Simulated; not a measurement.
# DyCd3, PBE0: a self-consistent calculation at fixed positions

Program: an electronic-structure code (development build), plane waves with its own PAW datasets. The cell is a known structure type with other elements put in, at an estimated volume. It was generated, and needn't be a real material.

## Input

Lengths are in Å, energies in eV and positions fractional. Keys for the starting density, mixing and convergence are left out.

```yaml
crystal:
  lattice:
    - [0.0, 3.953575, 3.953575]
    - [3.953575, 0.0, 3.953575]
    - [3.953575, 3.953575, 0.0]
  atoms:
    - { symbol: Dy, position: [0.0, 0.0, 0.0] }
    - { symbol: Cd, position: [0.25, 0.25, 0.25] }
    - { symbol: Cd, position: [0.75, 0.75, 0.75] }
    - { symbol: Cd, position: [0.5, 0.5, 0.5] }
kpoints:
  mp_grid: { grid: [2, 2, 2], shift: [0, 0, 0] }
magnetization:
  spin_polarized: false
scf:
  occupations: { method: fermi_dirac }
hamiltonian:
  pseudopotentials: { kind: paw }
  xc: pbe0
basis:
  ecutwfc: 420
```

## Result

The hybrid ran on the mesh above. Its free energy and density were then corrected to a 4×4×4 mesh, by adding the change that a PBE run showed between the two meshes.

- Free energy: -35371.2941 eV per cell, -8842.8235 eV per atom (its zero depends on the PAW datasets)
- Valence electrons: 80
- Spin: not polarised

Electrons near each atom are the smooth valence density's integral over a sphere (radii in Å: Dy 1.40, Cd 1.40). The spheres may overlap, only waves up to 11 Å⁻¹ are summed, and the values aren't ionic charges.

| Atom | Electrons |
|---|---|
| Dy 1 | 17.78 |
| Cd 2 | 18.58 |
| Cd 3 | 18.58 |
| Cd 4 | 18.51 |

Long-wave Fourier components of the smooth valence density, as the integral over the cell of the density times exp(-iG·r), in electrons:

| h k l | d, Å | Re | Im |
|---|---|---|---|
| 0 0 1 | 4.565 | -0.76 | 0.00 |
| 0 1 0 | 4.565 | -0.76 | 0.00 |
| 1 0 0 | 4.565 | -0.76 | 0.00 |
| 1 1 1 | 4.565 | -0.76 | 0.00 |
| 0 1 1 | 3.954 | -0.80 | 0.00 |
| 1 0 1 | 3.954 | -0.79 | 0.00 |
| 1 1 0 | 3.954 | -0.80 | 0.00 |
| 0 1 -1 | 2.796 | 50.4 | 0.00 |
| 1 0 -1 | 2.796 | 50.4 | 0.00 |
| 1 1 2 | 2.796 | 50.4 | 0.00 |
| 1 2 1 | 2.796 | 50.4 | 0.00 |
| 1 -1 0 | 2.796 | 50.4 | 0.00 |
| 2 1 1 | 2.796 | 50.4 | 0.00 |
| 0 1 2 | 2.384 | -0.50 | 0.00 |

A later search on this cell and these settings reached a lower state, so the state above isn't the ground state. Spin polarisation was switched off, and a magnetic state may lie much lower.
